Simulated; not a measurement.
# Li16F15N, PBE: a self-consistent calculation at fixed positions

Program: an electronic-structure code (development build), plane waves with its own PAW datasets. The cell is a crystal's, with a point defect. It was generated, and needn't be a real material.

## Input

Lengths are in Å, energies in eV and positions fractional. Keys for the starting density, mixing and convergence are left out.

```yaml
crystal:
  lattice:
    - [-4.01023882, 4.01023882, 4.01023882]
    - [4.01023882, -4.01023882, 4.01023882]
    - [4.01023882, 4.01023882, -4.01023882]
  atoms:
    - { symbol: Li, position: [0.0, 0.0, 0.0] }
    - { symbol: Li, position: [0.0, 0.25, 0.75] }
    - { symbol: Li, position: [0.0, 0.5, 0.5] }
    - { symbol: Li, position: [0.0, 0.75, 0.25] }
    - { symbol: Li, position: [0.25, 0.0, 0.75] }
    - { symbol: Li, position: [0.25, 0.25, 0.5] }
    - { symbol: Li, position: [0.25, 0.5, 0.25] }
    - { symbol: Li, position: [0.25, 0.75, 0.0] }
    - { symbol: Li, position: [0.5, 0.0, 0.5] }
    - { symbol: Li, position: [0.5, 0.25, 0.25] }
    - { symbol: Li, position: [0.5, 0.5, 0.0] }
    - { symbol: Li, position: [0.5, 0.75, 0.75] }
    - { symbol: Li, position: [0.75, 0.0, 0.25] }
    - { symbol: Li, position: [0.75, 0.25, 0.0] }
    - { symbol: Li, position: [0.75, 0.5, 0.75] }
    - { symbol: Li, position: [0.75, 0.75, 0.5] }
    - { symbol: F, position: [0.5, 0.5, 0.5] }
    - { symbol: F, position: [0.5, 0.75, 0.25] }
    - { symbol: F, position: [0.5, 0.0, 0.0] }
    - { symbol: F, position: [0.5, 0.25, 0.75] }
    - { symbol: F, position: [0.75, 0.5, 0.25] }
    - { symbol: F, position: [0.75, 0.75, 0.0] }
    - { symbol: F, position: [0.75, 0.0, 0.75] }
    - { symbol: F, position: [0.75, 0.25, 0.5] }
    - { symbol: F, position: [0.0, 0.5, 0.0] }
    - { symbol: F, position: [0.0, 0.75, 0.75] }
    - { symbol: F, position: [0.0, 0.0, 0.5] }
    - { symbol: F, position: [0.0, 0.25, 0.25] }
    - { symbol: F, position: [0.25, 0.5, 0.75] }
    - { symbol: F, position: [0.25, 0.75, 0.5] }
    - { symbol: F, position: [0.25, 0.0, 0.25] }
    - { symbol: "N", position: [0.25, 0.25, 0.0], spin: 2.0 }
kpoints:
  mp_grid: { grid: [3, 3, 3], shift: [0.5, 0.5, 0.5] }
magnetization:
  spin_polarized: true
scf:
  occupations: { method: gaussian, width: 0.0587 }
hamiltonian:
  pseudopotentials: { kind: paw }
  xc: pbe
basis:
  ecutwfc: 420
```

## Result

- Free energy: -15827.8333 eV per cell, -494.6198 eV per atom (its zero depends on the PAW datasets)
- Energy extrapolated to zero smearing: -15827.8333 eV per cell
- Valence electrons: 158
- k-points at the start of the run: 14 (the crystal's symmetry wasn't imposed)
- Spin: collinear
- Total spin moment of the cell: about 2.0 μB

Electrons near each atom are the smooth valence density's integral over a sphere (radii in Å: Li 1.40, F 0.96, N 1.02). The spheres may overlap, only waves up to 11 Å⁻¹ are summed, and the values aren't ionic charges. The spin moments are the program's own, from other spheres that don't overlap.

| Atom | Electrons | Spin moment, μB |
|---|---|---|
| Li 1 | 3.81 | 0.00 |
| Li 2 | 3.72 | 0.02 |
| Li 3 | 3.68 | 0.00 |
| Li 4 | 3.68 | 0.00 |
| Li 5 | 3.72 | 0.02 |
| Li 6 | 3.68 | 0.00 |
| Li 7 | 3.72 | 0.02 |
| Li 8 | 3.68 | 0.00 |
| Li 9 | 3.68 | 0.00 |
| Li 10 | 3.72 | 0.02 |
| Li 11 | 3.81 | 0.00 |
| Li 12 | 3.68 | 0.00 |
| Li 13 | 3.68 | 0.00 |
| Li 14 | 3.68 | 0.00 |
| Li 15 | 3.68 | 0.00 |
| Li 16 | 3.68 | 0.00 |
| F 17 | 6.76 | 0.02 |
| F 18 | 6.76 | 0.01 |
| F 19 | 6.76 | 0.02 |
| F 20 | 6.76 | 0.01 |
| F 21 | 6.76 | 0.01 |
| F 22 | 6.76 | 0.00 |
| F 23 | 6.76 | 0.01 |
| F 24 | 6.76 | 0.00 |
| F 25 | 6.76 | 0.02 |
| F 26 | 6.76 | 0.01 |
| F 27 | 6.76 | 0.02 |
| F 28 | 6.76 | 0.01 |
| F 29 | 6.76 | 0.01 |
| F 30 | 6.76 | 0.00 |
| F 31 | 6.76 | 0.01 |
| N 32 | 4.53 | 1.31 |

Long-wave Fourier components of the smooth valence density, as its integral over the cell times exp(-iG·r), in electrons:

| h k l | d, Å | Re | Im |
|---|---|---|---|
| 0 0 1 | 5.671 | -2.03 | 0.00 |
| 0 1 0 | 5.671 | 0.00 | 2.07 |
| 0 1 -1 | 5.671 | 0.00 | 2.07 |
| 1 0 0 | 5.671 | 0.00 | 2.07 |
| 1 0 -1 | 5.671 | 0.00 | 2.07 |
| 1 -1 0 | 5.671 | -2.03 | 0.00 |
| 1 1 -1 | 4.010 | 2.29 | 0.00 |
| 1 -1 1 | 4.010 | -2.02 | 0.00 |
| 1 -1 -1 | 4.010 | -2.02 | 0.00 |
| 0 1 1 | 3.274 | 0.00 | 2.10 |
| 0 1 -2 | 3.274 | 0.00 | 2.10 |
| 0 2 -1 | 3.274 | 2.24 | 0.00 |
| 1 0 1 | 3.274 | 0.00 | 2.10 |
| 1 0 -2 | 3.274 | 0.00 | 2.10 |

This state isn't known to be the ground state.
